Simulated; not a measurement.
# CePb2K, PBEsol: a self-consistent calculation at fixed positions

Program: an electronic-structure code (development build), plane waves with its own PAW datasets. The cell is a known structure type with other elements put in, at an estimated volume. It was generated, and needn't be a real material.

## Input

Lengths are in Å, energies in eV and positions fractional. Keys for the starting density, mixing and convergence are left out.

```yaml
crystal:
  lattice:
    - [2.229201, 3.861088, 0.0]
    - [-2.229201, 3.861088, 0.0]
    - [0.0, -2.574058, 7.992387]
  atoms:
    - { symbol: Ce, position: [0.5, 0.5, 0.5] }
    - { symbol: Pb, position: [0.2334, 0.2334, 0.7002] }
    - { symbol: Pb, position: [0.7666, 0.7666, 0.2998] }
    - { symbol: K, position: [0.0, 0.0, 0.0] }
kpoints:
  mp_grid: { grid: [5, 5, 3], shift: [0.5, 0.5, 0.5] }
magnetization:
  spin_polarized: false
scf:
  occupations: { method: fermi_dirac }
  lower_state_search: "off"
hamiltonian:
  pseudopotentials: { kind: paw }
  xc: pbesol
basis:
  ecutwfc: 420
```

## Result

- Free energy: -31510.2994 eV per cell, -7877.5748 eV per atom (its zero depends on the PAW datasets)
- Energy extrapolated to zero smearing: -31510.1722 eV per cell
- Valence electrons: 49
- k-points at the start of the run: 24
- Spin: not polarised

Electrons near each atom are the smooth valence density's integral over a sphere (radii in Å: Ce 1.40, Pb 1.40, K 1.40). The spheres may overlap, only waves up to 11 Å⁻¹ are summed, and the values aren't ionic charges.

| Atom | Electrons |
|---|---|
| Ce 1 | 9.46 |
| Pb 2 | 12.17 |
| Pb 3 | 12.17 |
| K 4 | 7.85 |

Long-wave Fourier components of the smooth valence density, as its integral over the cell times exp(-iG·r), in electrons:

| h k l | d, Å | Re | Im |
|---|---|---|---|
| 0 0 1 | 7.992 | -10.1 | 0.00 |
| 0 0 2 | 3.996 | -2.67 | 0.00 |
| 0 1 0 | 3.812 | 1.65 | 0.00 |
| 1 1 -1 | 3.812 | 1.66 | 0.00 |
| 1 0 0 | 3.812 | 1.65 | 0.00 |
| 0 1 -1 | 3.675 | -5.64 | 0.00 |
| 1 1 0 | 3.675 | -5.65 | 0.00 |
| 1 0 -1 | 3.675 | -5.64 | 0.00 |
| 0 1 1 | 3.246 | 25.2 | 0.00 |
| 1 1 -2 | 3.246 | 25.3 | 0.00 |
| 1 0 1 | 3.246 | 25.2 | 0.00 |
| 0 1 -2 | 3.007 | 7.96 | 0.00 |
| 1 1 1 | 3.007 | 7.96 | 0.00 |
| 1 0 -2 | 3.007 | 7.96 | 0.00 |

This state isn't known to be the ground state.
